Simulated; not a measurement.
# Ir2B2Ta, PBEsol: a self-consistent calculation at fixed positions

Program: an electronic-structure code (development build), plane waves with its own PAW datasets. The cell is a known structure type with other elements put in, at an estimated volume. It was generated, and needn't be a real material.

## Input

Lengths are in Å, energies in eV and positions fractional. Keys for the starting density, mixing and convergence are left out.

```yaml
crystal:
  lattice:
    - [0.0, 3.006345, 0.0]
    - [3.006345, 0.0, 0.0]
    - [1.503172, 1.503172, -6.402497]
  atoms:
    - { symbol: Ir, position: [0.37347, 0.37347, 0.25306] }
    - { symbol: Ir, position: [0.62653, 0.62653, 0.74694] }
    - { symbol: B, position: [0.75, 0.25, 0.5] }
    - { symbol: B, position: [0.25, 0.75, 0.5] }
    - { symbol: Ta, position: [0.0, 0.0, 0.0] }
kpoints:
  mp_grid: { grid: [6, 6, 3], shift: [0.0, 0.0, 0.5] }
magnetization:
  spin_polarized: false
scf:
  occupations: { method: fermi_dirac }
  lower_state_search: "off"
hamiltonian:
  pseudopotentials: { kind: paw }
  xc: pbesol
basis:
  ecutwfc: 420
```

## Result

- Free energy: -33709.8951 eV per cell, -6741.9790 eV per atom (its zero depends on the PAW datasets)
- Energy extrapolated to zero smearing: -33709.8179 eV per cell
- Valence electrons: 53
- k-points at the start of the run: 34
- Spin: not polarised

Electrons near each atom are the smooth valence density's integral over a sphere (radii in Å: Ir 1.40, B 1.15, Ta 1.40). The spheres may overlap, only waves up to 11 Å⁻¹ are summed, and the values aren't ionic charges.

| Atom | Electrons |
|---|---|
| Ir 1 | 16.53 |
| Ir 2 | 16.53 |
| B 3 | 3.14 |
| B 4 | 3.14 |
| Ta 5 | 11.68 |

Long-wave Fourier components of the smooth valence density, as its integral over the cell times exp(-iG·r), in electrons:

| h k l | d, Å | Re | Im |
|---|---|---|---|
| 0 0 1 | 6.402 | 5.44 | 0.00 |
| 0 0 2 | 3.201 | -11.1 | 0.00 |
| 0 1 1 | 2.927 | -7.15 | 0.00 |
| 1 0 1 | 2.927 | -7.15 | 0.00 |
| 0 1 0 | 2.927 | -7.15 | 0.00 |
| 1 0 0 | 2.927 | -7.15 | 0.00 |
| 0 1 2 | 2.458 | 16.5 | 0.00 |
| 0 1 -1 | 2.458 | 16.5 | 0.00 |
| 1 0 2 | 2.458 | 16.5 | 0.00 |
| 1 0 -1 | 2.458 | 16.5 | 0.00 |
| 0 0 3 | 2.134 | 3.67 | 0.00 |
| 1 1 1 | 2.126 | 15.2 | 0.00 |
| 1 -1 0 | 2.126 | 15.2 | 0.00 |
| 1 -1 1 | 2.018 | 4.19 | 0.00 |

This state isn't known to be the ground state.
